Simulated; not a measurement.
# Rh2, PBE: a self-consistent calculation at fixed positions

Program: an electronic-structure code (development build), plane waves with its own PAW datasets. The cell is a known structure type with other elements put in, then strained and with its atoms displaced. It was generated, and needn't be a real material.

## Input

Lengths are in Å, energies in eV and positions fractional. Keys for the starting density, mixing and convergence are left out.

```yaml
crystal:
  lattice:
    - [1.304118, 2.311704, -0.039452]
    - [-1.486537, 2.417024, -0.052282]
    - [0.02023, -0.083508, 4.461025]
  atoms:
    - { symbol: Rh, position: [0.287128, 0.267044, 0.265586] }
    - { symbol: Rh, position: [0.622274, 0.674923, 0.774971] }
kpoints:
  mp_grid: { grid: [8, 7, 4], shift: [0.5, 0.0, 0.0] }
magnetization:
  spin_polarized: false
scf:
  occupations: { method: fermi_dirac }
  lower_state_search: "off"
hamiltonian:
  pseudopotentials: { kind: paw }
  xc: pbe
basis:
  ecutwfc: 420
```

## Result

- Free energy: -12805.6225 eV per cell, -6402.8112 eV per atom (its zero depends on the PAW datasets)
- Energy extrapolated to zero smearing: -12805.5661 eV per cell
- Valence electrons: 34
- k-points at the start of the run: 112
- Spin: not polarised

Electrons near each atom are the smooth valence density's integral over a sphere (radii in Å: Rh 1.40). The spheres may overlap, only waves up to 11 Å⁻¹ are summed, and the values aren't ionic charges.

| Atom | Electrons |
|---|---|
| Rh 1 | 16.27 |
| Rh 2 | 16.27 |

Long-wave Fourier components of the smooth valence density, as its integral over the cell times exp(-iG·r), in electrons:

| h k l | d, Å | Re | Im |
|---|---|---|---|
| 0 0 1 | 4.458 | 0.80 | -0.10 |
| 0 1 0 | 2.482 | -4.95 | -0.91 |
| 1 1 0 | 2.358 | -10.3 | -5.18 |
| 1 0 0 | 2.322 | -7.75 | -2.27 |
| 0 0 2 | 2.229 | -15.0 | 3.90 |
| 0 1 -1 | 2.193 | 13.7 | 4.39 |
| 0 1 1 | 2.145 | -14.2 | -0.78 |
| 1 1 -1 | 2.118 | -8.88 | -6.00 |
| 1 0 -1 | 2.070 | 10.9 | 4.77 |
| 1 1 1 | 2.053 | 9.12 | 3.22 |
| 1 0 1 | 2.049 | -12.0 | -1.90 |
| 0 1 -2 | 1.680 | 3.04 | 1.42 |
| 1 1 -2 | 1.651 | 4.57 | 4.02 |
| 0 1 2 | 1.637 | 2.14 | -0.15 |

This state isn't known to be the ground state.
